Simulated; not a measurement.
# Ir2Ca, PBE with spin-orbit coupling: a self-consistent calculation at fixed positions

Program: an electronic-structure code (development build), plane waves with its own PAW datasets. The cell is a known structure type with other elements put in, then strained and with its atoms displaced. It was generated, and needn't be a real material.

## Input

Lengths are in Å, energies in eV and positions fractional. Keys for the starting density, mixing and convergence are left out.

```yaml
crystal:
  lattice:
    - [-0.004062, 4.171174, -0.004995]
    - [4.17315, -0.004062, 0.000495]
    - [2.083968, 2.089371, -4.871122]
  atoms:
    - { symbol: Ir, position: [0.745104, 0.254166, 0.498264], spin: 1, spin_axis: [0.36591, 0.36686, -0.85529] }
    - { symbol: Ir, position: [0.261977, 0.752046, 0.477565], spin: -1, spin_axis: [0.36591, 0.36686, -0.85529] }
    - { symbol: Ca, position: [0.01674, 0.983524, 0.001447] }
kpoints:
  mp_grid: { grid: [5, 5, 4], shift: [0.0, 0.5, 0.0] }
magnetization:
  noncollinear: true
  spin_orbit: true
scf:
  occupations: { method: fermi_dirac }
hamiltonian:
  pseudopotentials: { kind: paw_fr }
  xc: pbe
basis:
  ecutwfc: 420
```

## Result

- Free energy: -25749.0227 eV per cell, -8583.0076 eV per atom (its zero depends on the PAW datasets)
- Energy extrapolated to zero smearing: -25748.9354 eV per cell
- Valence electrons: 44
- k-points at the start of the run: 100
- Spin: spinor wavefunctions, with every site's spin moment under 0.01 μB

Electrons near each atom are the smooth valence density's integral over a sphere (radii in Å: Ir 1.40, Ca 1.40). The spheres may overlap, only waves up to 11 Å⁻¹ are summed, and the values aren't ionic charges.

| Atom | Electrons |
|---|---|
| Ir 1 | 15.53 |
| Ir 2 | 15.53 |
| Ca 3 | 8.39 |

Long-wave Fourier components of the smooth valence density, as its integral over the cell times exp(-iG·r), in electrons:

| h k l | d, Å | Re | Im |
|---|---|---|---|
| 0 0 1 | 4.869 | -19.7 | -2.17 |
| 1 0 1 | 3.837 | 6.32 | -0.78 |
| 0 1 0 | 3.836 | 6.47 | 0.70 |
| 0 1 1 | 3.835 | 8.38 | 0.72 |
| 1 0 0 | 3.831 | 5.32 | -0.67 |
| 1 -1 0 | 2.953 | -14.0 | -1.11 |
| 1 1 1 | 2.947 | -13.9 | -0.73 |
| 1 0 2 | 2.565 | 6.01 | -0.42 |
| 0 1 -1 | 2.562 | 3.84 | 0.63 |
| 0 1 2 | 2.562 | 2.57 | 0.10 |
| 1 0 -1 | 2.559 | 6.69 | -0.64 |
| 1 -1 1 | 2.527 | 20.9 | 0.16 |
| 1 1 2 | 2.523 | 20.9 | 1.70 |
| 1 -1 -1 | 2.523 | 20.8 | -2.23 |

This state isn't known to be the ground state.
